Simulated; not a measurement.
# MgS, HSE06: a self-consistent calculation at fixed positions

Program: an electronic-structure code (development build), plane waves with its own PAW datasets. The system is an isolated atom, molecule or cluster in a periodic box.

## Input

Lengths are in Å, energies in eV and positions fractional. Keys for the starting density, mixing and convergence are left out.

```yaml
crystal:
  lattice:
    - [11.034182, 0.0, 0.0]
    - [0.0, 11.034182, 0.0]
    - [0.0, 0.0, 11.034182]
  atoms:
    - { symbol: Mg, position: [0.5, 0.5, 0.393960612], spin: 2.0 }
    - { symbol: S, position: [0.5, 0.5, 0.606039388] }
kpoints:
  mp_grid: { grid: [1, 1, 1], shift: [0, 0, 0] }
magnetization:
  spin_polarized: true
scf:
  occupations: { method: fermi_dirac, width: 0.0731 }
hamiltonian:
  pseudopotentials: { kind: paw }
  xc: hse06
basis:
  ecutwfc: 420
```

## Result

- Free energy: -2824.2145 eV per cell, -1412.1073 eV per atom (its zero depends on the PAW datasets)
- Energy extrapolated to zero smearing: -2824.2142 eV per cell
- Valence electrons: 16
- k-points at the start of the run: 1
- Spin: collinear
- Total spin moment of the cell: about 0.0 μB

Electrons near each atom are the smooth valence density's integral over a sphere (radii in Å: Mg 1.40, S 1.32). The spheres may overlap, only waves up to 11 Å⁻¹ are summed, and the values aren't ionic charges. The spin moments are the program's own, from other spheres that don't overlap.

| Atom | Electrons | Spin moment, μB |
|---|---|---|
| Mg 1 | 8.73 | 0.06 |
| S 2 | 5.05 | -0.22 |

Long-wave Fourier components of the smooth valence density, as its integral over the cell times exp(-iG·r), in electrons:

| h k l | d, Å | Re | Im |
|---|---|---|---|
| 0 0 1 | 11.034 | -12.1 | -1.80 |
| 0 1 0 | 11.034 | -15.2 | 0.04 |
| 1 0 0 | 11.034 | -15.2 | 0.04 |
| 0 1 1 | 7.802 | 11.6 | 1.93 |
| 0 1 -1 | 7.802 | 11.5 | -1.94 |
| 1 0 1 | 7.802 | 11.6 | 1.93 |
| 1 0 -1 | 7.802 | 11.5 | -1.94 |
| 1 1 0 | 7.802 | 14.5 | -0.07 |
| 1 -1 0 | 7.802 | 14.5 | 0.00 |
| 1 1 1 | 6.371 | -11.1 | -2.03 |
| 1 1 -1 | 6.371 | -11.0 | 2.05 |
| 1 -1 1 | 6.371 | -11.0 | -2.07 |
| 1 -1 -1 | 6.371 | -11.0 | 2.07 |
| 0 0 2 | 5.517 | 3.50 | 3.23 |

This state isn't known to be the ground state.
